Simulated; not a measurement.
# Cl6Sc2Cs2, PBE: a self-consistent calculation at fixed positions

Program: an electronic-structure code (development build), plane waves with its own PAW datasets. The cell is a slab in vacuum. It was generated, and needn't be a real material.

## Input

Lengths are in Å, energies in eV and positions fractional. Keys for the starting density, mixing and convergence are left out.

```yaml
crystal:
  lattice:
    - [9.26047, 0.0, 0.0]
    - [2.798611, -6.595111, 0.0]
    - [0.0, 0.0, 20.13358485]
  atoms:
    - { symbol: Cl, position: [0.136538, 0.705544, 0.52632639] }
    - { symbol: Cl, position: [0.824732, 0.053177, 0.44996644] }
    - { symbol: Cl, position: [0.15575, 0.17313, 0.53554414] }
    - { symbol: Cl, position: [0.531789, 0.973279, 0.57158317] }
    - { symbol: Cl, position: [0.39481, 0.832626, 0.42218016] }
    - { symbol: Cl, position: [0.554956, 0.503109, 0.57781984] }
    - { symbol: Sc, position: [0.113052, 0.031336, 0.43351114] }
    - { symbol: Sc, position: [0.361227, 0.825274, 0.55218787] }
    - { symbol: Cs, position: [0.84681, 0.579095, 0.48545059] }
    - { symbol: Cs, position: [0.387574, 0.328883, 0.43623467] }
kpoints:
  mp_grid: { grid: [2, 3, 1], shift: [0.5, 0.5, 0.0] }
magnetization:
  spin_polarized: false
scf:
  occupations: { method: fermi_dirac }
  lower_state_search: "off"
hamiltonian:
  pseudopotentials: { kind: paw }
  xc: pbe
efield:
  axis: 3
  dipole_correction: true
basis:
  ecutwfc: 420
```

## Result

- Free energy: -22106.4519 eV per cell, -2210.6452 eV per atom (its zero depends on the PAW datasets)
- Energy extrapolated to zero smearing: -22106.3200 eV per cell
- Valence electrons: 82
- k-points at the start of the run: 3
- Spin: not polarised

Electrons near each atom are the smooth valence density's integral over a sphere (radii in Å: Cl 1.28, Sc 1.40, Cs 1.40). The spheres may overlap, only waves up to 11 Å⁻¹ are summed, and the values aren't ionic charges.

| Atom | Electrons |
|---|---|
| Cl 1 | 6.23 |
| Cl 2 | 6.19 |
| Cl 3 | 6.30 |
| Cl 4 | 6.27 |
| Cl 5 | 6.26 |
| Cl 6 | 6.24 |
| Sc 7 | 9.54 |
| Sc 8 | 9.75 |
| Cs 9 | 6.69 |
| Cs 10 | 6.69 |

Long-wave Fourier components of the smooth valence density, as the integral over the cell of the density times exp(-iG·r), in electrons:

| h k l | d, Å | Re | Im |
|---|---|---|---|
| 0 0 1 | 20.134 | -75.3 | -1.47 |
| 0 0 2 | 10.067 | 57.5 | 2.11 |
| 1 0 0 | 8.525 | -7.07 | -17.6 |
| 1 0 1 | 7.850 | 3.97 | 10.2 |
| 1 0 -1 | 7.850 | 6.44 | 22.1 |
| 0 0 3 | 6.711 | -34.0 | -1.65 |
| 1 1 0 | 6.615 | 7.19 | -16.4 |
| 0 1 0 | 6.595 | 14.2 | 8.51 |
| 1 0 2 | 6.505 | 0.92 | -1.69 |
| 1 0 -2 | 6.505 | -1.63 | -22.5 |
| 1 1 1 | 6.284 | -4.61 | 13.0 |
| 1 1 -1 | 6.284 | -8.02 | 16.6 |
| 0 1 1 | 6.267 | -16.6 | -11.8 |
| 0 1 -1 | 6.267 | -8.94 | -4.37 |

This state isn't known to be the ground state.
